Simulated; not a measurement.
# Li2P2H4O4OsF6K, PBE: a self-consistent calculation at fixed positions

Program: an electronic-structure code (development build), plane waves with its own PAW datasets. The cell is a stack of two films. It was generated, and needn't be a real material.

## Input

Lengths are in Å, energies in eV and positions fractional. Keys for the starting density, mixing and convergence are left out.

```yaml
crystal:
  lattice:
    - [5.994617, 0.04815, 0.078357]
    - [2.121932, 6.239847, 0.164848]
    - [0.098853, 0.16709, 7.322821]
  atoms:
    - { symbol: Li, position: [0.74524, 0.452701, 0.417768] }
    - { symbol: Li, position: [0.020355, 0.379461, 0.131145] }
    - { symbol: P, position: [0.602549, 0.120752, 0.169714] }
    - { symbol: P, position: [0.142411, 0.720077, 0.392246] }
    - { symbol: H, position: [0.743371, 0.950626, 0.089198] }
    - { symbol: H, position: [0.203835, 0.82634, 0.263327] }
    - { symbol: H, position: [0.033739, 0.859348, 0.437868] }
    - { symbol: H, position: [0.560824, 0.989914, 0.281833] }
    - { symbol: O, position: [0.745604, 0.224519, 0.212606] }
    - { symbol: O, position: [0.025166, 0.54342, 0.325637] }
    - { symbol: O, position: [0.334195, 0.234049, 0.087594] }
    - { symbol: O, position: [0.421679, 0.598553, 0.495276] }
    - { symbol: Os, position: [0.767922, 0.316833, 0.873574] }
    - { symbol: F, position: [0.801005, 0.048187, 0.956504] }
    - { symbol: F, position: [0.763306, 0.225874, 0.591045] }
    - { symbol: F, position: [0.525419, 0.377838, 0.880835] }
    - { symbol: F, position: [0.73057, 0.56131, 0.806197] }
    - { symbol: F, position: [0.164568, 0.700231, 0.709905] }
    - { symbol: F, position: [0.058062, 0.246916, 0.870524] }
    - { symbol: K, position: [0.445178, 0.996749, 0.668928] }
kpoints:
  mp_grid: { grid: [3, 3, 3], shift: [0.0, 0.5, 0.5] }
magnetization:
  spin_polarized: false
scf:
  occupations: { method: fermi_dirac }
  lower_state_search: "off"
hamiltonian:
  pseudopotentials: { kind: paw }
  xc: pbe
basis:
  ecutwfc: 420
```

## Result

- Free energy: -22001.6731 eV per cell, -1100.0837 eV per atom (its zero depends on the PAW datasets)
- Energy extrapolated to zero smearing: -22001.5213 eV per cell
- Valence electrons: 111
- k-points at the start of the run: 14
- Spin: not polarised

Electrons near each atom are the smooth valence density's integral over a sphere (radii in Å: Li 1.40, P 1.39, H 0.66, O 0.95, Os 1.40, F 0.96, K 1.40). The spheres may overlap, only waves up to 11 Å⁻¹ are summed, and the values aren't ionic charges.

| Atom | Electrons |
|---|---|
| Li 1 | 3.34 |
| Li 2 | 3.65 |
| P 3 | 9.08 |
| P 4 | 6.66 |
| H 5 | 0.95 |
| H 6 | 0.91 |
| H 7 | 1.17 |
| H 8 | 0.92 |
| O 9 | 6.15 |
| O 10 | 5.76 |
| O 11 | 5.76 |
| O 12 | 5.60 |
| Os 13 | 20.06 |
| F 14 | 6.99 |
| F 15 | 6.69 |
| F 16 | 7.65 |
| F 17 | 7.08 |
| F 18 | 6.61 |
| F 19 | 6.98 |
| K 20 | 7.79 |

Long-wave Fourier components of the smooth valence density, as its integral over the cell times exp(-iG·r), in electrons:

| h k l | d, Å | Re | Im |
|---|---|---|---|
| 0 0 1 | 7.316 | 12.6 | 18.7 |
| 0 1 0 | 6.218 | -11.6 | -28.8 |
| 1 0 0 | 5.660 | -0.81 | 21.6 |
| 1 1 0 | 5.104 | 22.0 | 1.69 |
| 0 1 1 | 4.846 | 7.41 | -30.2 |
| 0 1 -1 | 4.637 | -0.77 | -22.9 |
| 1 0 1 | 4.499 | -5.90 | 9.55 |
| 1 0 -1 | 4.454 | 10.5 | 18.2 |
| 1 1 1 | 4.279 | 12.4 | 11.7 |
| 1 1 -1 | 4.098 | -15.2 | -13.1 |
| 0 0 2 | 3.658 | -6.17 | 13.4 |
| 1 -1 0 | 3.633 | -29.2 | -3.72 |
| 1 -1 -1 | 3.279 | 4.59 | 1.74 |
| 1 -1 1 | 3.229 | 13.7 | -1.37 |

This state isn't known to be the ground state.
